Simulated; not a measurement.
# W2SO2, HSE06: a self-consistent calculation at fixed positions

Program: an electronic-structure code (development build), plane waves with its own PAW datasets. The cell is a known structure type with other elements put in, at an estimated volume. It was generated, and needn't be a real material.

## Input

Lengths are in Å, energies in eV and positions fractional. Keys for the starting density, mixing and convergence are left out.

```yaml
crystal:
  lattice:
    - [3.463752, 0.0, 0.0]
    - [-1.731876, 2.9997, 0.0]
    - [0.0, 0.0, 6.043771]
  atoms:
    - { symbol: W, position: [0.3333, 0.6667, 0.29], spin: 1.0 }
    - { symbol: W, position: [0.6667, 0.3333, 0.71], spin: 1.0 }
    - { symbol: S, position: [0.0, 0.0, 0.0], spin: 0.0 }
    - { symbol: O, position: [0.3333, 0.6667, 0.64], spin: 0.0 }
    - { symbol: O, position: [0.6667, 0.3333, 0.36], spin: 0.0 }
kpoints:
  mp_grid: { grid: [6, 6, 3], shift: [0, 0, 0] }
magnetization:
  spin_polarized: true
scf:
  occupations: { method: fermi_dirac, width: 0.0433 }
hamiltonian:
  pseudopotentials: { kind: paw }
  xc: hse06
basis:
  ecutwfc: 420
```

## Result

- Free energy: -22804.6804 eV per cell, -4560.9361 eV per atom (its zero depends on the PAW datasets)
- Energy extrapolated to zero smearing: -22804.6782 eV per cell
- Valence electrons: 46
- k-points at the start of the run: 34
- Spin: collinear
- Total spin moment of the cell: about 2.0 μB

Electrons near each atom are the smooth valence density's integral over a sphere (radii in Å: W 1.40, S 1.32, O 0.95). The spheres may overlap, only waves up to 11 Å⁻¹ are summed, and the values aren't ionic charges. The spin moments are the program's own, from other spheres that don't overlap.

| Atom | Electrons | Spin moment, μB |
|---|---|---|
| W 1 | 12.63 | 0.53 |
| W 2 | 12.63 | 0.53 |
| S 3 | 5.57 | 0.06 |
| O 4 | 5.90 | 0.04 |
| O 5 | 5.90 | 0.04 |

Long-wave Fourier components of the smooth valence density, as its integral over the cell times exp(-iG·r), in electrons:

| h k l | d, Å | Re | Im |
|---|---|---|---|
| 0 0 1 | 6.044 | -7.98 | 0.00 |
| 0 0 2 | 3.022 | -11.8 | 0.00 |
| 0 1 0 | 3.000 | -9.07 | 0.00 |
| 1 0 0 | 3.000 | -9.07 | 0.00 |
| 1 -1 0 | 3.000 | -9.09 | 0.00 |
| 0 1 1 | 2.687 | 11.5 | 0.00 |
| 0 1 -1 | 2.687 | 1.06 | 0.00 |
| 1 0 1 | 2.687 | 1.06 | 0.00 |
| 1 0 -1 | 2.687 | 11.5 | 0.00 |
| 1 -1 1 | 2.687 | 11.5 | 0.00 |
| 1 -1 -1 | 2.687 | 1.07 | 0.00 |
| 0 1 2 | 2.129 | 7.43 | 0.00 |
| 0 1 -2 | 2.129 | 3.85 | 0.00 |
| 1 0 2 | 2.129 | 3.85 | 0.00 |

This state isn't known to be the ground state.
